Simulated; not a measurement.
# Si2CdSe4, a composed functional: a self-consistent calculation at fixed positions

Program: an electronic-structure code (development build), plane waves with its own PAW datasets. The cell is a known structure type with other elements put in, at an estimated volume, with no exact symmetry. It was generated, and needn't be a real material.

## Input

Lengths are in Å, energies in eV and positions fractional. Keys for the starting density, mixing and convergence are left out.

```yaml
crystal:
  lattice:
    - [-0.05747038, 5.55633549, 0.01124094]
    - [5.68417839, -0.05747038, -0.04058694]
    - [2.85001773, 2.73927856, -5.11182873]
  atoms:
    - { symbol: Si, position: [0.490788, 0.492153, 0.007634] }
    - { symbol: Si, position: [0.764129, 0.26144, 0.502635] }
    - { symbol: Cd, position: [0.985148, 0.972762, 0.016116] }
    - { symbol: Se, position: [0.363897, 0.380276, 0.727898] }
    - { symbol: Se, position: [0.567317, 0.13209, 0.267501] }
    - { symbol: Se, position: [0.859808, 0.848656, 0.756684] }
    - { symbol: Se, position: [0.130543, 0.586095, 0.277343] }
kpoints:
  mp_grid: { grid: [4, 4, 4], shift: [0.5, 0.0, 0.0] }
magnetization:
  spin_polarized: false
scf:
  occupations: { method: fermi_dirac }
  lower_state_search: "off"
hamiltonian:
  pseudopotentials: { kind: paw }
  xc: { exchange: { rpw86: 0.66, slater: 0.34 }, correlation: pbesol }
basis:
  ecutwfc: 420
```

## Result

- Free energy: -31314.5281 eV per cell, -4473.5040 eV per atom (its zero depends on the PAW datasets)
- Energy extrapolated to zero smearing: -31314.4461 eV per cell
- Valence electrons: 92
- k-points at the start of the run: 32
- Spin: not polarised

Electrons near each atom are the smooth valence density's integral over a sphere (radii in Å: Si 1.40, Cd 1.40, Se 1.40). The spheres may overlap, only waves up to 11 Å⁻¹ are summed, and the values aren't ionic charges.

| Atom | Electrons |
|---|---|
| Si 1 | 3.72 |
| Si 2 | 3.56 |
| Cd 3 | 19.02 |
| Se 4 | 15.13 |
| Se 5 | 15.17 |
| Se 6 | 15.25 |
| Se 7 | 15.34 |

Long-wave Fourier components of the smooth valence density, as its integral over the cell times exp(-iG·r), in electrons:

| h k l | d, Å | Re | Im |
|---|---|---|---|
| 0 0 1 | 5.097 | 11.8 | -1.64 |
| 0 1 1 | 4.994 | 12.4 | 5.63 |
| 0 1 0 | 4.934 | 9.57 | -0.91 |
| 1 0 0 | 4.886 | 11.2 | -0.38 |
| 1 0 1 | 4.870 | 11.1 | 3.50 |
| 1 -1 0 | 4.014 | 17.0 | -2.33 |
| 1 1 1 | 3.933 | 15.5 | 1.09 |
| 1 -1 -1 | 3.173 | 20.0 | -43.2 |
| 1 -1 1 | 3.134 | 16.1 | 40.2 |
| 1 1 2 | 3.124 | 21.1 | -43.2 |
| 1 1 0 | 3.103 | 6.43 | 46.9 |
| 0 1 2 | 2.935 | 12.2 | 0.77 |
| 1 0 -1 | 2.904 | 16.6 | 1.58 |
| 0 1 -1 | 2.898 | 17.8 | 5.23 |

This state isn't known to be the ground state.
